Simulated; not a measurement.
# Bi2O2Br2, a composed functional: a self-consistent calculation at fixed positions

Program: an electronic-structure code (development build), plane waves with its own PAW datasets. The cell is strained, with displaced atoms. It was generated, and needn't be a real material.

## Input

Lengths are in Å, energies in eV and positions fractional. Keys for the starting density, mixing and convergence are left out.

```yaml
crystal:
  lattice:
    - [3.824891, -0.006505, -0.005531]
    - [-0.006505, 3.78734, -0.006141]
    - [-0.011443, -0.012705, 7.871416]
  atoms:
    - { symbol: Bi, position: [0.050103, 0.416673, 0.163927] }
    - { symbol: Bi, position: [0.493938, 0.929213, 0.840345] }
    - { symbol: O, position: [0.969102, 0.944091, 0.956521] }
    - { symbol: O, position: [0.479021, 0.501883, 0.992317] }
    - { symbol: Br, position: [0.972387, 0.506073, 0.640143] }
    - { symbol: Br, position: [0.507952, 0.014876, 0.371986] }
kpoints:
  mp_grid: { grid: [5, 5, 3], shift: [0.0, 0.5, 0.5] }
magnetization:
  spin_polarized: false
scf:
  occupations: { method: fermi_dirac, width: 0.0277 }
  lower_state_search: "off"
hamiltonian:
  pseudopotentials: { kind: paw }
  xc: { exchange: rpw86, correlation: pbe }
basis:
  ecutwfc: 420
```

## Result

- Free energy: -31745.5853 eV per cell, -5290.9309 eV per atom (its zero depends on the PAW datasets)
- Energy extrapolated to zero smearing: -31745.5853 eV per cell
- Valence electrons: 56
- k-points at the start of the run: 38
- Spin: not polarised

Electrons near each atom are the smooth valence density's integral over a sphere (radii in Å: Bi 1.40, O 0.95, Br 1.40). The spheres may overlap, only waves up to 11 Å⁻¹ are summed, and the values aren't ionic charges.

| Atom | Electrons |
|---|---|
| Bi 1 | 12.63 |
| Bi 2 | 13.02 |
| O 3 | 5.75 |
| O 4 | 5.78 |
| Br 5 | 6.17 |
| Br 6 | 6.09 |

Long-wave Fourier components of the smooth valence density, as its integral over the cell times exp(-iG·r), in electrons:

| h k l | d, Å | Re | Im |
|---|---|---|---|
| 0 0 1 | 7.871 | 17.1 | 2.07 |
| 0 0 2 | 3.936 | -0.39 | 3.43 |
| 1 0 0 | 3.825 | -0.53 | -2.12 |
| 0 1 0 | 3.787 | 0.01 | 0.90 |
| 1 0 -1 | 3.444 | 2.16 | 6.57 |
| 1 0 1 | 3.436 | -3.02 | -10.2 |
| 0 1 -1 | 3.417 | 7.48 | -7.47 |
| 0 1 1 | 3.409 | -8.00 | 10.6 |
| 1 0 -2 | 2.747 | 0.63 | 16.6 |
| 1 0 2 | 2.739 | -2.76 | -14.1 |
| 0 1 -2 | 2.733 | 5.84 | -15.9 |
| 0 1 2 | 2.725 | -6.59 | 19.2 |
| 1 -1 0 | 2.696 | -7.34 | 7.19 |
| 1 1 0 | 2.687 | -9.70 | -1.96 |

This state isn't known to be the ground state.
